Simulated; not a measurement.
# Ba6Cl4Ge4, r2SCAN: a self-consistent calculation at fixed positions

Program: an electronic-structure code (development build), plane waves with its own PAW datasets. The cell is a slab in vacuum. It was generated, and needn't be a real material.

## Input

Lengths are in Å, energies in eV and positions fractional. Keys for the starting density, mixing and convergence are left out.

```yaml
crystal:
  lattice:
    - [4.245123, 0.0, 0.0]
    - [0.038817, 17.33045, 0.0]
    - [0.0, 0.0, 21.48233544]
  atoms:
    - { symbol: Ba, position: [0.740227, 0.099639, 0.51839587] }
    - { symbol: Ba, position: [0.251627, 0.252204, 0.4111531] }
    - { symbol: Cl, position: [0.748157, 0.377679, 0.39567393] }
    - { symbol: Cl, position: [0.253103, 0.969959, 0.5298075] }
    - { symbol: Cl, position: [0.753321, 0.264881, 0.51064278] }
    - { symbol: Cl, position: [0.260791, 0.083285, 0.41405591] }
    - { symbol: Ge, position: [0.75899, 0.372006, 0.48643115] }
    - { symbol: Ge, position: [0.252449, 0.977422, 0.44093696] }
    - { symbol: Ge, position: [0.755018, 0.664564, 0.43137974] }
    - { symbol: Ge, position: [0.250526, 0.683429, 0.49821201] }
    - { symbol: Ba, position: [0.756788, 0.546563, 0.58963414] }
    - { symbol: Ba, position: [0.258597, 0.288165, 0.60432607] }
    - { symbol: Ba, position: [0.755054, 0.854451, 0.5343561] }
    - { symbol: Ba, position: [0.247642, 0.493221, 0.39624503] }
kpoints:
  mp_grid: { grid: [4, 1, 1], shift: [0.5, 0.5, 0.0] }
magnetization:
  spin_polarized: false
scf:
  occupations: { method: fermi_dirac }
  lower_state_search: "off"
hamiltonian:
  pseudopotentials: { kind: paw }
  xc: r2scan
efield:
  axis: 3
  dipole_correction: true
  amplitude: -0.079
basis:
  ecutwfc: 500
```

## Result

- Free energy: -57332.6619 eV per cell, -4095.1901 eV per atom (its zero depends on the PAW datasets)
- Energy extrapolated to zero smearing: -57332.4883 eV per cell
- Valence electrons: 144
- k-points at the start of the run: 2
- Spin: not polarised

Electrons near each atom are the smooth valence density's integral over a sphere (radii in Å: Ba 1.40, Cl 1.28, Ge 1.40). The spheres may overlap, only waves up to 11 Å⁻¹ are summed, and the values aren't ionic charges.

| Atom | Electrons |
|---|---|
| Ba 1 | 7.45 |
| Ba 2 | 7.47 |
| Cl 3 | 6.62 |
| Cl 4 | 6.67 |
| Cl 5 | 6.70 |
| Cl 6 | 6.58 |
| Ge 7 | 14.03 |
| Ge 8 | 14.05 |
| Ge 9 | 12.73 |
| Ge 10 | 12.78 |
| Ba 11 | 7.31 |
| Ba 12 | 7.39 |
| Ba 13 | 7.38 |
| Ba 14 | 7.39 |

Long-wave Fourier components of the smooth valence density, as its integral over the cell times exp(-iG·r), in electrons:

| h k l | d, Å | Re | Im |
|---|---|---|---|
| 0 0 1 | 21.482 | -130 | -14.9 |
| 0 1 0 | 17.330 | -9.02 | -11.7 |
| 0 1 1 | 13.488 | 4.26 | 9.79 |
| 0 1 -1 | 13.488 | 6.79 | 6.58 |
| 0 0 2 | 10.741 | 92.9 | 25.2 |
| 0 1 2 | 9.130 | 4.31 | -2.53 |
| 0 1 -2 | 9.130 | 0.68 | 2.34 |
| 0 2 0 | 8.665 | -0.04 | 0.03 |
| 0 2 1 | 8.036 | -1.14 | -4.14 |
| 0 2 -1 | 8.036 | 2.84 | 4.55 |
| 0 0 3 | 7.161 | -49.8 | -28.0 |
| 0 2 2 | 6.744 | 0.95 | 6.14 |
| 0 2 -2 | 6.744 | -6.98 | -7.02 |
| 0 1 3 | 6.618 | -10.9 | -5.14 |

This state isn't known to be the ground state.
